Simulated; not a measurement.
# BiPd, ωPBEh: a self-consistent calculation at fixed positions

Program: an electronic-structure code (development build), plane waves with its own PAW datasets. The cell is a known structure type with other elements put in, at an estimated volume. It was generated, and needn't be a real material.

## Input

Lengths are in Å, energies in eV and positions fractional. Keys for the starting density, mixing and convergence are left out.

```yaml
crystal:
  lattice:
    - [3.649289, 0.0, 0.0]
    - [0.0, 3.649289, 0.0]
    - [0.0, 0.0, 3.649289]
  atoms:
    - { symbol: Bi, position: [0.0, 0.0, 0.0] }
    - { symbol: Pd, position: [0.5, 0.5, 0.5] }
kpoints:
  mp_grid: { grid: [3, 3, 3], shift: [0, 0, 0] }
magnetization:
  spin_polarized: false
scf:
  occupations: { method: fermi_dirac }
hamiltonian:
  pseudopotentials: { kind: paw }
  xc: wpbeh
basis:
  ecutwfc: 420
```

## Result

The hybrid ran on the mesh above. Its free energy and density were then corrected to a 5×5×5 mesh, by adding the change that a PBE run showed between the two meshes.

- Free energy: -19361.3031 eV per cell, -9680.6516 eV per atom (its zero depends on the PAW datasets)
- Valence electrons: 33
- k-points at the start of the run: 4
- Spin: not polarised

Electrons near each atom are the smooth valence density's integral over a sphere (radii in Å: Bi 1.40, Pd 1.40). The spheres may overlap, only waves up to 11 Å⁻¹ are summed, and the values aren't ionic charges.

| Atom | Electrons |
|---|---|
| Bi 1 | 12.64 |
| Pd 2 | 17.12 |

Long-wave Fourier components of the smooth valence density, as the integral over the cell of the density times exp(-iG·r), in electrons:

| h k l | d, Å | Re | Im |
|---|---|---|---|
| 0 0 1 | 3.649 | -3.94 | 0.00 |
| 0 1 0 | 3.649 | -3.94 | 0.00 |
| 1 0 0 | 3.649 | -3.94 | 0.00 |
| 0 1 1 | 2.580 | 16.8 | 0.00 |
| 0 1 -1 | 2.580 | 16.8 | 0.00 |
| 1 0 1 | 2.580 | 16.8 | 0.00 |
| 1 0 -1 | 2.580 | 16.8 | 0.00 |
| 1 1 0 | 2.580 | 16.8 | 0.00 |
| 1 -1 0 | 2.580 | 16.8 | 0.00 |
| 1 1 1 | 2.107 | -3.17 | 0.00 |
| 1 1 -1 | 2.107 | -3.17 | 0.00 |
| 1 -1 1 | 2.107 | -3.17 | 0.00 |
| 1 -1 -1 | 2.107 | -3.17 | 0.00 |
| 0 0 2 | 1.825 | 10.1 | 0.00 |

This state isn't known to be the ground state.
